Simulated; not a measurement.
# H4Nd2Mo2Al2B2, a composed functional: a self-consistent calculation at fixed positions

Program: an electronic-structure code (development build), plane waves with its own PAW datasets. The cell is a stack of two films. It was generated, and needn't be a real material.

## Input

Lengths are in Å, energies in eV and positions fractional. Keys for the starting density, mixing and convergence are left out.

```yaml
crystal:
  lattice:
    - [3.59991, -0.036223, 0.002146]
    - [1.015871, -3.239258, 0.051552]
    - [0.00829, -0.216006, 13.944476]
  atoms:
    - { symbol: H, position: [0.709324, 0.64515, 0.20505] }
    - { symbol: H, position: [0.116469, 0.004785, 0.462322] }
    - { symbol: H, position: [0.092188, 0.004831, 0.06803] }
    - { symbol: H, position: [0.387612, 0.3113, 0.325556] }
    - { symbol: Nd, position: [0.397502, 0.318875, 0.129485] }
    - { symbol: Nd, position: [0.724499, 0.685616, 0.395156] }
    - { symbol: Mo, position: [0.899806, 0.979126, 0.667825] }
    - { symbol: Mo, position: [0.879731, 0.519996, 0.829083] }
    - { symbol: Al, position: [0.393011, 0.948108, 0.928717] }
    - { symbol: Al, position: [0.419661, 0.470124, 0.56915] }
    - { symbol: B, position: [0.373153, 0.963509, 0.773413] }
    - { symbol: B, position: [0.430649, 0.465801, 0.722984] }
kpoints:
  mp_grid: { grid: [5, 6, 2], shift: [0.0, 0.0, 0.0] }
magnetization:
  spin_polarized: false
scf:
  occupations: { method: cold, width: 0.0451 }
  lower_state_search: "off"
hamiltonian:
  pseudopotentials: { kind: paw }
  xc: { exchange: { slater: 0.25, pbe: 0.75 }, correlation: pbe }
basis:
  ecutwfc: 420
```

## Result

- Free energy: -25787.9588 eV per cell, -2148.9966 eV per atom (its zero depends on the PAW datasets)
- Energy extrapolated to zero smearing: -25787.9551 eV per cell
- Valence electrons: 72
- k-points at the start of the run: 32
- Spin: not polarised

Electrons near each atom are the smooth valence density's integral over a sphere (radii in Å: H 0.66, Nd 1.40, Mo 1.40, Al 1.40, B 1.15). The spheres may overlap, only waves up to 11 Å⁻¹ are summed, and the values aren't ionic charges.

| Atom | Electrons |
|---|---|
| H 1 | 0.65 |
| H 2 | 0.62 |
| H 3 | 0.68 |
| H 4 | 0.64 |
| Nd 5 | 11.60 |
| Nd 6 | 11.59 |
| Mo 7 | 13.02 |
| Mo 8 | 13.02 |
| Al 9 | 2.33 |
| Al 10 | 2.43 |
| B 11 | 3.31 |
| B 12 | 3.30 |

Long-wave Fourier components of the smooth valence density, as its integral over the cell times exp(-iG·r), in electrons:

| h k l | d, Å | Re | Im |
|---|---|---|---|
| 0 0 1 | 13.939 | -1.95 | 11.4 |
| 0 0 2 | 6.970 | -12.8 | -0.69 |
| 0 0 3 | 4.646 | -3.76 | -18.1 |
| 0 0 4 | 3.485 | -19.4 | 4.33 |
| 1 0 0 | 3.424 | 2.51 | 10.7 |
| 1 0 -1 | 3.332 | 3.13 | -21.8 |
| 1 0 1 | 3.319 | -9.32 | 5.61 |
| 0 1 0 | 3.228 | -5.09 | 2.20 |
| 0 1 1 | 3.166 | -8.76 | -4.59 |
| 0 1 -1 | 3.123 | -3.49 | -12.2 |
| 1 0 -2 | 3.083 | 6.71 | -6.54 |
| 1 0 2 | 3.063 | -13.5 | -0.04 |
| 0 1 2 | 2.964 | -9.71 | -10.5 |
| 0 1 -2 | 2.895 | 11.9 | 11.6 |

This state isn't known to be the ground state.
